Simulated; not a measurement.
# RbZn4As3Si, r2SCAN: a self-consistent calculation at fixed positions

Program: an electronic-structure code (development build), plane waves with its own PAW datasets. The cell is a crystal's, with a point defect. It was generated, and needn't be a real material.

## Input

Lengths are in Å, energies in eV and positions fractional. Keys for the starting density, mixing and convergence are left out.

```yaml
crystal:
  lattice:
    - [4.326337, 0.028086, -0.002396]
    - [0.028086, 4.295745, -0.034893]
    - [-0.005949, -0.086618, 10.794234]
  atoms:
    - { symbol: Rb, position: [0.022117, 0.948557, 0.484784] }
    - { symbol: Zn, position: [0.002015, 0.47696, 0.147949] }
    - { symbol: Zn, position: [0.50813, 0.970486, 0.170871] }
    - { symbol: Zn, position: [0.041592, 0.534722, 0.848236] }
    - { symbol: Zn, position: [0.518643, 0.963041, 0.840079] }
    - { symbol: As, position: [0.543082, 0.476306, 0.2902] }
    - { symbol: As, position: [0.468682, 0.512021, 0.711488] }
    - { symbol: As, position: [0.017829, 0.001756, 0.013618] }
    - { symbol: Si, position: [0.685161, 0.415354, 0.994743] }
kpoints:
  mp_grid: { grid: [4, 4, 2], shift: [0.5, 0.0, 0.5] }
magnetization:
  spin_polarized: false
scf:
  occupations: { method: gaussian, width: 0.0163 }
  lower_state_search: "off"
hamiltonian:
  pseudopotentials: { kind: paw }
  xc: r2scan
basis:
  ecutwfc: 500
```

## Result

- Free energy: -31812.2853 eV per cell, -3534.6984 eV per atom (its zero depends on the PAW datasets)
- Energy extrapolated to zero smearing: -31812.2848 eV per cell
- Valence electrons: 106
- k-points at the start of the run: 16
- Spin: not polarised

Electrons near each atom are the smooth valence density's integral over a sphere (radii in Å: Rb 1.40, Zn 1.40, As 1.40, Si 1.40). The spheres may overlap, only waves up to 11 Å⁻¹ are summed, and the values aren't ionic charges.

| Atom | Electrons |
|---|---|
| Rb 1 | 7.43 |
| Zn 2 | 11.52 |
| Zn 3 | 11.23 |
| Zn 4 | 11.47 |
| Zn 5 | 11.22 |
| As 6 | 14.11 |
| As 7 | 14.08 |
| As 8 | 14.29 |
| Si 9 | 3.69 |

Long-wave Fourier components of the smooth valence density, as its integral over the cell times exp(-iG·r), in electrons:

| h k l | d, Å | Re | Im |
|---|---|---|---|
| 0 0 1 | 10.793 | 28.1 | -2.11 |
| 0 0 2 | 5.397 | -17.6 | 0.04 |
| 1 0 0 | 4.326 | -7.03 | -0.33 |
| 0 1 0 | 4.295 | -8.69 | 4.54 |
| 1 0 -1 | 4.017 | 6.01 | 1.86 |
| 1 0 1 | 4.014 | 19.0 | -1.14 |
| 0 1 -1 | 4.013 | 14.4 | 1.87 |
| 0 1 1 | 3.969 | 3.44 | -2.42 |
| 0 0 3 | 3.598 | -12.9 | -3.08 |
| 0 1 -2 | 3.387 | 32.4 | -0.24 |
| 1 0 -2 | 3.377 | 37.5 | 0.96 |
| 1 0 2 | 3.374 | 35.4 | -3.14 |
| 0 1 2 | 3.334 | 26.9 | -1.26 |
| 1 1 0 | 3.068 | 2.71 | -0.54 |

This state isn't known to be the ground state.
